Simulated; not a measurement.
# Al6Sn2, PBE with spin-orbit coupling: a self-consistent calculation at fixed positions

Program: an electronic-structure code (development build), plane waves with its own PAW datasets. The cell is a known structure type with other elements put in, then strained and with its atoms displaced. It was generated, and needn't be a real material.

## Input

Lengths are in Å, energies in eV and positions fractional. Keys for the starting density, mixing and convergence are left out.

```yaml
crystal:
  lattice:
    - [5.718782, -0.087646, -0.059643]
    - [-0.068967, 4.444068, 0.00172]
    - [-0.051495, 0.001887, 4.810628]
  atoms:
    - { symbol: Al, position: [0.978507, 0.49286, 0.645838] }
    - { symbol: Al, position: [0.501891, 0.004607, 0.329123] }
    - { symbol: Sn, position: [0.998091, 0.972775, 0.344329] }
    - { symbol: Sn, position: [0.500784, 0.497449, 0.67837] }
    - { symbol: Al, position: [0.252889, 0.031701, 0.854073] }
    - { symbol: Al, position: [0.774553, 0.000254, 0.837163] }
    - { symbol: Al, position: [0.732346, 0.488823, 0.158947] }
    - { symbol: Al, position: [0.261984, 0.501782, 0.171838] }
kpoints:
  mp_grid: { grid: [3, 4, 4], shift: [0.0, 0.5, 0.0] }
magnetization:
  noncollinear: true
  spin_orbit: true
scf:
  occupations: { method: fermi_dirac, width: 0.035 }
hamiltonian:
  pseudopotentials: { kind: paw_fr }
  xc: pbe
basis:
  ecutwfc: 420
```

## Result

- Free energy: -15273.6242 eV per cell, -1909.2030 eV per atom (its zero depends on the PAW datasets)
- Energy extrapolated to zero smearing: -15273.6177 eV per cell
- Valence electrons: 46
- k-points at the start of the run: 24
- Spin: spinor wavefunctions, with every site's spin moment under 0.01 μB

Electrons near each atom are the smooth valence density's integral over a sphere (radii in Å: Al 1.40, Sn 1.40). The spheres may overlap, only waves up to 11 Å⁻¹ are summed, and the values aren't ionic charges.

| Atom | Electrons |
|---|---|
| Al 1 | 2.43 |
| Al 2 | 2.39 |
| Sn 3 | 12.67 |
| Sn 4 | 12.66 |
| Al 5 | 2.39 |
| Al 6 | 2.44 |
| Al 7 | 2.45 |
| Al 8 | 2.41 |

Long-wave Fourier components of the smooth valence density, as its integral over the cell times exp(-iG·r), in electrons:

| h k l | d, Å | Re | Im |
|---|---|---|---|
| 1 0 0 | 5.716 | -0.12 | 0.46 |
| 0 0 1 | 4.810 | -9.20 | 0.51 |
| 0 1 0 | 4.442 | -0.18 | 1.13 |
| 1 0 -1 | 3.719 | -1.21 | 14.3 |
| 1 0 1 | 3.643 | -1.51 | -14.6 |
| 1 -1 0 | 3.561 | 17.1 | -1.78 |
| 1 1 0 | 3.456 | 16.6 | 1.66 |
| 0 1 1 | 3.264 | 0.63 | -14.7 |
| 0 1 -1 | 3.263 | -2.27 | 12.9 |
| 1 -1 -1 | 2.881 | -6.29 | -0.04 |
| 2 0 0 | 2.858 | 14.8 | 0.36 |
| 1 -1 1 | 2.844 | -8.01 | 1.48 |
| 1 1 -1 | 2.824 | -8.32 | -1.43 |
| 1 1 1 | 2.790 | -5.96 | -0.26 |

This state isn't known to be the ground state.
